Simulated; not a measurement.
# S2KPt2, r2SCANh: a self-consistent calculation at fixed positions

Program: an electronic-structure code (development build), plane waves with its own PAW datasets. The cell is a known structure type with other elements put in, then strained and with its atoms displaced. It was generated, and needn't be a real material.

## Input

Lengths are in Å, energies in eV and positions fractional. Keys for the starting density, mixing and convergence are left out.

```yaml
crystal:
  lattice:
    - [0.029573, 3.86957, -0.018791]
    - [3.84709, 0.029573, 0.038697]
    - [1.872855, 1.981367, -6.628392]
  atoms:
    - { symbol: S, position: [0.322112, 0.347262, 0.293317] }
    - { symbol: S, position: [0.661128, 0.608275, 0.712375] }
    - { symbol: K, position: [0.040443, 0.036112, 0.02054] }
    - { symbol: Pt, position: [0.71905, 0.166056, 0.508178] }
    - { symbol: Pt, position: [0.196989, 0.723155, 0.511048] }
kpoints:
  mp_grid: { grid: [3, 3, 2], shift: [0, 0, 0] }
magnetization:
  spin_polarized: false
scf:
  occupations: { method: fermi_dirac, width: 0.0588 }
hamiltonian:
  pseudopotentials: { kind: paw }
  xc: r2scanh
basis:
  ecutwfc: 500
```

## Result

The hybrid ran on the mesh above. Its free energy and density were then corrected to a 5×5×3 mesh, by adding the change that an r2SCAN run showed between the two meshes.

- Free energy: -28424.9203 eV per cell, -5684.9841 eV per atom (its zero depends on the PAW datasets)
- Valence electrons: 57
- k-points at the start of the run: 10
- Spin: not polarised

Electrons near each atom are the smooth valence density's integral over a sphere (radii in Å: S 1.32, K 1.40, Pt 1.40). The spheres may overlap, only waves up to 11 Å⁻¹ are summed, and the values aren't ionic charges.

| Atom | Electrons |
|---|---|
| S 1 | 5.60 |
| S 2 | 5.83 |
| K 3 | 7.85 |
| Pt 4 | 17.42 |
| Pt 5 | 17.51 |

Long-wave Fourier components of the smooth valence density, as its integral over the cell times exp(-iG·r), in electrons:

| h k l | d, Å | Re | Im |
|---|---|---|---|
| 0 0 1 | 6.637 | -27.0 | 0.98 |
| 1 0 1 | 3.724 | -1.14 | -2.71 |
| 0 1 0 | 3.714 | 5.38 | -0.48 |
| 1 0 0 | 3.705 | 4.08 | -1.26 |
| 0 1 1 | 3.675 | -2.79 | -3.87 |
| 0 0 2 | 3.319 | 23.3 | -4.10 |
| 0 1 -1 | 2.932 | 5.73 | -1.25 |
| 1 0 2 | 2.927 | 9.44 | -2.13 |
| 1 0 -1 | 2.898 | 7.82 | -0.81 |
| 0 1 2 | 2.874 | 12.7 | -0.84 |
| 1 1 1 | 2.749 | -8.71 | -12.3 |
| 1 -1 0 | 2.707 | -10.3 | 1.12 |
| 1 1 0 | 2.546 | 17.6 | 8.36 |
| 1 1 2 | 2.533 | 18.3 | 5.56 |

This state isn't known to be the ground state.
